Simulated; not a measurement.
# Ge6Mn6Sc, a composed functional +U: a self-consistent calculation at fixed positions

Program: an electronic-structure code (development build), plane waves with its own PAW datasets. The cell is strained, with displaced atoms. It was generated, and needn't be a real material.

## Input

Lengths are in Å, energies in eV and positions fractional. Keys for the starting density, mixing and convergence are left out.

```yaml
crystal:
  lattice:
    - [5.344736, 0.002539, -0.017017]
    - [-2.670169, 4.619958, 0.019926]
    - [-0.026628, 0.02063, 8.243696]
  atoms:
    - { symbol: Ge, position: [0.98653, 0.988163, 0.169382] }
    - { symbol: Ge, position: [0.007471, 0.003203, 0.82771] }
    - { symbol: Mn, position: [0.486669, 0.995581, 0.246882] }
    - { symbol: Mn, position: [0.485305, 0.488908, 0.25455] }
    - { symbol: Mn, position: [0.009784, 0.521421, 0.256621] }
    - { symbol: Mn, position: [0.999554, 0.494726, 0.749375] }
    - { symbol: Mn, position: [0.498414, 0.481192, 0.742594] }
    - { symbol: Mn, position: [0.485021, 0.00307, 0.748653] }
    - { symbol: Sc, position: [0.994086, 0.985761, 0.494303] }
    - { symbol: Ge, position: [0.334368, 0.661507, 0.005115] }
    - { symbol: Ge, position: [0.661522, 0.332433, 0.999237] }
    - { symbol: Ge, position: [0.333534, 0.648201, 0.502193] }
    - { symbol: Ge, position: [0.672996, 0.328851, 0.494895] }
kpoints:
  mp_grid: { grid: [4, 4, 3], shift: [0.5, 0.5, 0.5] }
magnetization:
  spin_polarized: false
scf:
  occupations: { method: fermi_dirac }
  lower_state_search: "off"
hamiltonian:
  pseudopotentials: { kind: paw }
  xc: { exchange: { slater: 0.67, pbe: 0.33 }, correlation: pbe }
  hubbard:
    projectors: all-electron-ortho-atomic
    sites: [{ species: Mn, l: d, u_eff: 6.26 }]
basis:
  ecutwfc: 420
```

## Result

- Free energy: -50417.4435 eV per cell, -3878.2649 eV per atom (its zero depends on the PAW datasets)
- Energy extrapolated to zero smearing: -50417.2910 eV per cell
- Valence electrons: 185
- k-points at the start of the run: 24
- Spin: not polarised

Electrons near each atom are the smooth valence density's integral over a sphere (radii in Å: Ge 1.40, Mn 1.40, Sc 1.40). The spheres may overlap, only waves up to 11 Å⁻¹ are summed, and the values aren't ionic charges.

| Atom | Electrons |
|---|---|
| Ge 1 | 12.87 |
| Ge 2 | 12.85 |
| Mn 3 | 14.67 |
| Mn 4 | 14.68 |
| Mn 5 | 14.68 |
| Mn 6 | 14.64 |
| Mn 7 | 14.67 |
| Mn 8 | 14.64 |
| Sc 9 | 9.46 |
| Ge 10 | 12.92 |
| Ge 11 | 12.91 |
| Ge 12 | 13.10 |
| Ge 13 | 13.09 |

Eigenvalues of the Hubbard occupation matrices (for one spin):

- Mn 3 3d: 0.15 0.18 0.85 0.89 0.90
- Mn 4 3d: 0.16 0.17 0.84 0.88 0.91
- Mn 5 3d: 0.15 0.18 0.85 0.88 0.90
- Mn 6 3d: 0.15 0.17 0.86 0.88 0.90
- Mn 7 3d: 0.15 0.18 0.86 0.88 0.89
- Mn 8 3d: 0.15 0.17 0.86 0.89 0.90

Long-wave Fourier components of the smooth valence density, as its integral over the cell times exp(-iG·r), in electrons:

| h k l | d, Å | Re | Im |
|---|---|---|---|
| 0 0 1 | 8.243 | 1.00 | -0.84 |
| 1 0 0 | 4.629 | -16.9 | -3.49 |
| 1 -1 0 | 4.625 | -15.7 | -3.32 |
| 0 1 0 | 4.621 | -17.9 | -0.74 |
| 0 0 2 | 4.122 | -32.7 | -0.06 |
| 1 -1 -1 | 4.047 | 1.23 | -0.55 |
| 1 0 -1 | 4.041 | 2.65 | -0.46 |
| 0 1 1 | 4.040 | 9.15 | 0.30 |
| 1 0 1 | 4.031 | 2.11 | -0.30 |
| 0 1 -1 | 4.022 | 1.04 | 0.24 |
| 1 -1 1 | 4.020 | 3.86 | -0.48 |
| 1 -1 -2 | 3.089 | -3.34 | 4.14 |
| 0 1 2 | 3.084 | -1.92 | -0.42 |
| 1 0 -2 | 3.083 | -2.44 | 1.51 |

A later search on this cell and these settings reached a lower state, so the state above isn't the ground state.
